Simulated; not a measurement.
# B7Be8, r2SCAN: a self-consistent calculation at fixed positions

Program: an electronic-structure code (development build), plane waves with its own PAW datasets. The system is an isolated atom, molecule or cluster in a periodic box.

## Input

Lengths are in Å, energies in eV and positions fractional. Keys for the starting density, mixing and convergence are left out.

```yaml
crystal:
  lattice:
    - [12.494747, 0.0, 0.0]
    - [0.0, 10.705316, 0.0]
    - [0.0, 0.0, 12.760492]
  atoms:
    - { symbol: B, position: [0.496006963, 0.49839073, 0.470866741] }
    - { symbol: Be, position: [0.635602307, 0.503985365, 0.37235135] }
    - { symbol: Be, position: [0.365435854, 0.495463677, 0.56327987] }
    - { symbol: Be, position: [0.406059585, 0.654012379, 0.429123784] }
    - { symbol: Be, position: [0.583030613, 0.662966903, 0.494355938] }
    - { symbol: Be, position: [0.543932953, 0.512865558, 0.628395128] }
    - { symbol: Be, position: [0.418281017, 0.337462224, 0.448395573] }
    - { symbol: B, position: [0.284135909, 0.339950709, 0.544539135] }
    - { symbol: B, position: [0.358285537, 0.637257974, 0.278218603] }
    - { symbol: Be, position: [0.599517576, 0.343826301, 0.514661074] }
    - { symbol: Be, position: [0.455078334, 0.483883933, 0.318558551] }
    - { symbol: B, position: [0.413464495, 0.514615409, 0.721781397] }
    - { symbol: B, position: [0.715864091, 0.668369766, 0.392422931] }
    - { symbol: B, position: [0.372884165, 0.331630234, 0.296626426] }
    - { symbol: B, position: [0.638228297, 0.366478597, 0.662080522] }
kpoints:
  mp_grid: { grid: [1, 1, 1], shift: [0.0, 0.0, 0.0] }
magnetization:
  spin_polarized: false
scf:
  occupations: { method: fermi_dirac }
  lower_state_search: "off"
hamiltonian:
  pseudopotentials: { kind: paw }
  xc: r2scan
total_charge: 1
basis:
  ecutwfc: 500
```

## Result

- Free energy: -1799.2309 eV per cell, -119.9487 eV per atom (its zero depends on the PAW datasets)
- Energy extrapolated to zero smearing: -1799.0152 eV per cell
- Valence electrons: 36
- k-points at the start of the run: 1
- Spin: not polarised

Electrons near each atom are the smooth valence density's integral over a sphere (radii in Å: B 1.15, Be 1.31). The spheres may overlap, only waves up to 11 Å⁻¹ are summed, and the values aren't ionic charges.

| Atom | Electrons |
|---|---|
| B 1 | 2.84 |
| Be 2 | 1.58 |
| Be 3 | 1.94 |
| Be 4 | 1.64 |
| Be 5 | 1.60 |
| Be 6 | 1.92 |
| Be 7 | 1.95 |
| B 8 | 2.12 |
| B 9 | 2.09 |
| Be 10 | 1.61 |
| Be 11 | 1.99 |
| B 12 | 2.07 |
| B 13 | 2.09 |
| B 14 | 2.14 |
| B 15 | 2.16 |

Long-wave Fourier components of the smooth valence density, as its integral over the cell times exp(-iG·r), in electrons:

| h k l | d, Å | Re | Im |
|---|---|---|---|
| 0 0 1 | 12.761 | -22.7 | -3.95 |
| 1 0 0 | 12.495 | -23.8 | -3.53 |
| 0 1 0 | 10.705 | -24.1 | -2.12 |
| 1 0 1 | 8.928 | 12.8 | 2.71 |
| 1 0 -1 | 8.928 | 16.9 | -1.43 |
| 0 1 1 | 8.201 | 18.2 | 2.96 |
| 0 1 -1 | 8.201 | 11.5 | 0.56 |
| 1 1 0 | 8.130 | 14.0 | 3.88 |
| 1 -1 0 | 8.130 | 19.8 | 1.01 |
| 1 1 1 | 6.856 | -7.64 | 0.19 |
| 1 1 -1 | 6.856 | -6.88 | -3.14 |
| 1 -1 1 | 6.856 | -11.9 | -2.17 |
| 1 -1 -1 | 6.856 | -15.0 | 3.06 |
| 0 0 2 | 6.380 | 2.31 | 3.05 |

This state isn't known to be the ground state.
